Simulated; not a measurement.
# Sn4Rh2, PBE: a self-consistent calculation at fixed positions

Program: an electronic-structure code (development build), plane waves with its own PAW datasets. The cell is strained, with displaced atoms. It was generated, and needn't be a real material.

## Input

Lengths are in Å, energies in eV and positions fractional. Keys for the starting density, mixing and convergence are left out.

```yaml
crystal:
  lattice:
    - [-3.187968, 3.268247, 2.86855]
    - [3.19408, -3.212894, 2.812745]
    - [3.191027, 3.215952, -2.805818]
  atoms:
    - { symbol: Sn, position: [0.651652, 0.165188, 0.812568] }
    - { symbol: Sn, position: [0.183063, 0.342262, 0.5137] }
    - { symbol: Sn, position: [0.346754, 0.845612, 0.175844] }
    - { symbol: Sn, position: [0.859405, 0.658963, 0.515427] }
    - { symbol: Rh, position: [0.232794, 0.253752, 0.976853] }
    - { symbol: Rh, position: [0.759561, 0.75013, 0.995298] }
kpoints:
  mp_grid: { grid: [4, 4, 4], shift: [0.5, 0.0, 0.5] }
magnetization:
  spin_polarized: false
scf:
  occupations: { method: fermi_dirac }
  lower_state_search: "off"
hamiltonian:
  pseudopotentials: { kind: paw }
  xc: pbe
basis:
  ecutwfc: 420
```

## Result

- Free energy: -36904.7120 eV per cell, -6150.7853 eV per atom (its zero depends on the PAW datasets)
- Energy extrapolated to zero smearing: -36904.6736 eV per cell
- Valence electrons: 90
- k-points at the start of the run: 32
- Spin: not polarised

Electrons near each atom are the smooth valence density's integral over a sphere (radii in Å: Sn 1.40, Rh 1.40). The spheres may overlap, only waves up to 11 Å⁻¹ are summed, and the values aren't ionic charges.

| Atom | Electrons |
|---|---|
| Sn 1 | 12.31 |
| Sn 2 | 12.34 |
| Sn 3 | 12.30 |
| Sn 4 | 12.30 |
| Rh 5 | 16.40 |
| Rh 6 | 16.38 |

Long-wave Fourier components of the smooth valence density, as the integral over the cell of the density times exp(-iG·r), in electrons:

| h k l | d, Å | Re | Im |
|---|---|---|---|
| 0 0 1 | 4.551 | 15.0 | 4.70 |
| 1 -1 0 | 4.547 | 15.1 | -1.01 |
| 1 0 0 | 4.314 | 1.16 | -1.46 |
| 0 1 0 | 4.249 | -0.48 | -0.34 |
| 1 0 -1 | 4.239 | 0.35 | 0.08 |
| 0 1 -1 | 4.232 | -1.76 | 1.96 |
| 1 -1 1 | 3.242 | 8.84 | 3.93 |
| 1 -1 -1 | 3.192 | 7.35 | -0.94 |
| 1 1 -1 | 2.840 | 10.5 | -0.16 |
| 1 0 1 | 2.596 | -18.7 | 1.40 |
| 2 -1 0 | 2.592 | 25.6 | -3.08 |
| 0 1 1 | 2.569 | 22.3 | -0.61 |
| 2 -1 -1 | 2.564 | -18.0 | 2.26 |
| 1 -2 1 | 2.558 | 18.6 | -2.51 |

This state isn't known to be the ground state.
